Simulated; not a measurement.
# K2Au2S2, a composed functional: a self-consistent calculation at fixed positions

Program: an electronic-structure code (development build), plane waves with its own PAW datasets. The cell matches entry 1510204 of the Crystallography Open Database, at 0.996 times its volume per atom.

## Input

Lengths are in Å, energies in eV and positions fractional. Keys for the starting density, mixing and convergence are left out.

```yaml
crystal:
  lattice:
    - [3.148008, 3.920029, 0.0]
    - [3.148008, -3.920029, 0.0]
    - [0.0, 0.0, -6.511743]
  atoms:
    - { symbol: K, position: [0.373, 0.627, 0.75] }
    - { symbol: K, position: [0.627, 0.373, 0.25] }
    - { symbol: Au, position: [0.0, 0.0, 0.0] }
    - { symbol: Au, position: [0.0, 0.0, 0.5] }
    - { symbol: S, position: [0.792, 0.208, 0.75] }
    - { symbol: S, position: [0.208, 0.792, 0.25] }
kpoints:
  mp_grid: { grid: [4, 4, 3], shift: [0.0, 0.0, 0.0] }
magnetization:
  spin_polarized: false
scf:
  occupations: { method: gaussian, width: 0.2286 }
  lower_state_search: "off"
hamiltonian:
  pseudopotentials: { kind: paw }
  xc: { exchange: r2scan, correlation: pbe }
basis:
  ecutwfc: 500
```

## Result

- Free energy: -31225.3908 eV per cell, -5204.2318 eV per atom (its zero depends on the PAW datasets)
- Energy extrapolated to zero smearing: -31225.3908 eV per cell
- Valence electrons: 68
- k-points at the start of the run: 14
- Spin: not polarised

Electrons near each atom are the smooth valence density's integral over a sphere (radii in Å: K 1.40, Au 1.40, S 1.32). The spheres may overlap, only waves up to 11 Å⁻¹ are summed, and the values aren't ionic charges.

| Atom | Electrons |
|---|---|
| K 1 | 7.84 |
| K 2 | 7.84 |
| Au 3 | 18.00 |
| Au 4 | 18.00 |
| S 5 | 5.53 |
| S 6 | 5.53 |

Long-wave Fourier components of the smooth valence density, as its integral over the cell times exp(-iG·r), in electrons:

| h k l | d, Å | Re | Im |
|---|---|---|---|
| 0 1 0 | 4.909 | 24.2 | 0.00 |
| 1 0 0 | 4.909 | 24.2 | 0.00 |
| 1 -1 0 | 3.920 | 21.3 | 0.00 |
| 0 1 1 | 3.920 | -1.50 | 0.00 |
| 0 1 -1 | 3.920 | 1.50 | 0.00 |
| 1 0 1 | 3.920 | 1.50 | 0.00 |
| 1 0 -1 | 3.920 | -1.50 | 0.00 |
| 1 -1 1 | 3.358 | -14.1 | 0.00 |
| 1 -1 -1 | 3.358 | 14.1 | 0.00 |
| 0 0 2 | 3.256 | 8.08 | 0.00 |
| 1 1 0 | 3.148 | 40.3 | 0.00 |
| 0 1 2 | 2.713 | 26.7 | 0.00 |
| 0 1 -2 | 2.713 | 26.7 | 0.00 |
| 1 0 2 | 2.713 | 26.7 | 0.00 |

This state isn't known to be the ground state.
